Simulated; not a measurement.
# Ge4Nd4Sc2, PBE: a self-consistent calculation at fixed positions

Program: an electronic-structure code (development build), plane waves with its own PAW datasets. The cell is a known structure type with other elements put in, then strained and with its atoms displaced. It was generated, and needn't be a real material.

## Input

Lengths are in Å, energies in eV and positions fractional. Keys for the starting density, mixing and convergence are left out.

```yaml
crystal:
  lattice:
    - [7.338101, -0.144412, 0.159721]
    - [-0.144412, 7.266126, 0.039294]
    - [0.092153, 0.022671, 4.164353]
  atoms:
    - { symbol: Ge, position: [0.368932, 0.897424, 0.003918] }
    - { symbol: Ge, position: [0.099757, 0.345935, 0.984149] }
    - { symbol: Ge, position: [0.634671, 0.138827, 0.035671] }
    - { symbol: Ge, position: [0.885499, 0.581557, 0.990436] }
    - { symbol: Nd, position: [0.18726, 0.663545, 0.491268] }
    - { symbol: Nd, position: [0.308287, 0.188225, 0.515977] }
    - { symbol: Nd, position: [0.822132, 0.324371, 0.56936] }
    - { symbol: Nd, position: [0.660863, 0.838175, 0.530585] }
    - { symbol: Sc, position: [0.976986, 0.981663, 0.995496] }
    - { symbol: Sc, position: [0.484277, 0.532114, 0.022841] }
kpoints:
  mp_grid: { grid: [3, 3, 4], shift: [0.0, 0.5, 0.5] }
magnetization:
  spin_polarized: false
scf:
  occupations: { method: fermi_dirac }
  lower_state_search: "off"
hamiltonian:
  pseudopotentials: { kind: paw }
  xc: pbe
basis:
  ecutwfc: 420
```

## Result

- Free energy: -50774.9266 eV per cell, -5077.4927 eV per atom (its zero depends on the PAW datasets)
- Energy extrapolated to zero smearing: -50773.7871 eV per cell
- Valence electrons: 134
- k-points at the start of the run: 18
- Spin: not polarised

Electrons near each atom are the smooth valence density's integral over a sphere (radii in Å: Ge 1.40, Nd 1.40, Sc 1.40). The spheres may overlap, only waves up to 11 Å⁻¹ are summed, and the values aren't ionic charges.

| Atom | Electrons |
|---|---|
| Ge 1 | 13.19 |
| Ge 2 | 13.34 |
| Ge 3 | 13.21 |
| Ge 4 | 13.26 |
| Nd 5 | 11.66 |
| Nd 6 | 11.65 |
| Nd 7 | 11.81 |
| Nd 8 | 11.64 |
| Sc 9 | 9.52 |
| Sc 10 | 9.53 |

Long-wave Fourier components of the smooth valence density, as its integral over the cell times exp(-iG·r), in electrons:

| h k l | d, Å | Re | Im |
|---|---|---|---|
| 1 0 0 | 7.328 | 2.01 | 0.25 |
| 0 1 0 | 7.261 | -0.57 | -4.77 |
| 1 -1 0 | 5.264 | -19.4 | 4.82 |
| 1 1 0 | 5.058 | -13.8 | -5.51 |
| 0 0 1 | 4.161 | 25.4 | 4.20 |
| 1 0 1 | 3.689 | 0.87 | 7.44 |
| 2 0 0 | 3.664 | -3.56 | 2.81 |
| 0 2 0 | 3.631 | -1.32 | 0.30 |
| 0 1 1 | 3.629 | 2.36 | -4.40 |
| 0 1 -1 | 3.592 | -1.64 | -0.57 |
| 1 0 -1 | 3.552 | 5.62 | -1.82 |
| 2 -1 0 | 3.325 | 4.22 | -5.30 |
| 1 -2 0 | 3.306 | -3.14 | 0.18 |
| 1 -1 1 | 3.301 | -5.52 | -1.79 |

This state isn't known to be the ground state.
